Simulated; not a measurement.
# HoCoO6Ba2, PBE: a self-consistent calculation at fixed positions

Program: an electronic-structure code (development build), plane waves with its own PAW datasets. The cell is a known structure type with other elements put in, then strained and with its atoms displaced. It was generated, and needn't be a real material.

## Input

Lengths are in Å, energies in eV and positions fractional. Keys for the starting density, mixing and convergence are left out.

```yaml
crystal:
  lattice:
    - [-0.120062, 4.278295, 4.352163]
    - [4.093235, 0.031708, 4.200393]
    - [4.070344, 4.103634, 0.054599]
  atoms:
    - { symbol: Ho, position: [0.495126, 0.491383, 0.51001] }
    - { symbol: Co, position: [0.001133, 0.998963, 0.995733] }
    - { symbol: O, position: [0.760175, 0.230719, 0.234893] }
    - { symbol: O, position: [0.228299, 0.760872, 0.241366] }
    - { symbol: O, position: [0.234074, 0.763434, 0.76023] }
    - { symbol: O, position: [0.761363, 0.242128, 0.764059] }
    - { symbol: O, position: [0.231241, 0.234582, 0.769824] }
    - { symbol: O, position: [0.760669, 0.774015, 0.234867] }
    - { symbol: Ba, position: [0.246652, 0.2424, 0.244969] }
    - { symbol: Ba, position: [0.752109, 0.756794, 0.740242] }
kpoints:
  mp_grid: { grid: [4, 4, 4], shift: [0.5, 0.0, 0.0] }
magnetization:
  spin_polarized: false
scf:
  occupations: { method: fermi_dirac }
  lower_state_search: "off"
hamiltonian:
  pseudopotentials: { kind: paw }
  xc: pbe
basis:
  ecutwfc: 420
```

## Result

- Free energy: -31753.6624 eV per cell, -3175.3662 eV per atom (its zero depends on the PAW datasets)
- Energy extrapolated to zero smearing: -31753.2357 eV per cell
- Valence electrons: 94
- k-points at the start of the run: 32
- Spin: not polarised

Electrons near each atom are the smooth valence density's integral over a sphere (radii in Å: Ho 1.40, Co 1.39, O 0.95, Ba 1.40). The spheres may overlap, only waves up to 11 Å⁻¹ are summed, and the values aren't ionic charges.

| Atom | Electrons |
|---|---|
| Ho 1 | 19.22 |
| Co 2 | 17.25 |
| O 3 | 5.58 |
| O 4 | 5.57 |
| O 5 | 5.60 |
| O 6 | 5.59 |
| O 7 | 5.59 |
| O 8 | 5.56 |
| Ba 9 | 7.36 |
| Ba 10 | 7.36 |

Long-wave Fourier components of the smooth valence density, as its integral over the cell times exp(-iG·r), in electrons:

| h k l | d, Å | Re | Im |
|---|---|---|---|
| 1 0 0 | 5.007 | 0.78 | -0.55 |
| 1 1 1 | 4.818 | 0.49 | 0.02 |
| 0 1 0 | 4.774 | 1.27 | -0.84 |
| 0 0 1 | 4.737 | 0.27 | 1.43 |
| 1 1 0 | 4.244 | 30.0 | 1.95 |
| 1 0 1 | 4.170 | 30.0 | -0.50 |
| 0 1 1 | 4.139 | 30.0 | -1.27 |
| 2 1 1 | 3.049 | 24.4 | 1.56 |
| 1 0 -1 | 2.996 | 23.9 | 0.62 |
| 1 -1 0 | 2.988 | 23.9 | -0.39 |
| 1 2 1 | 2.931 | 23.5 | 1.51 |
| 0 1 -1 | 2.905 | 23.2 | 1.09 |
| 1 1 2 | 2.889 | 23.1 | -0.03 |
| 2 1 0 | 2.609 | -1.80 | -1.46 |

This state isn't known to be the ground state.
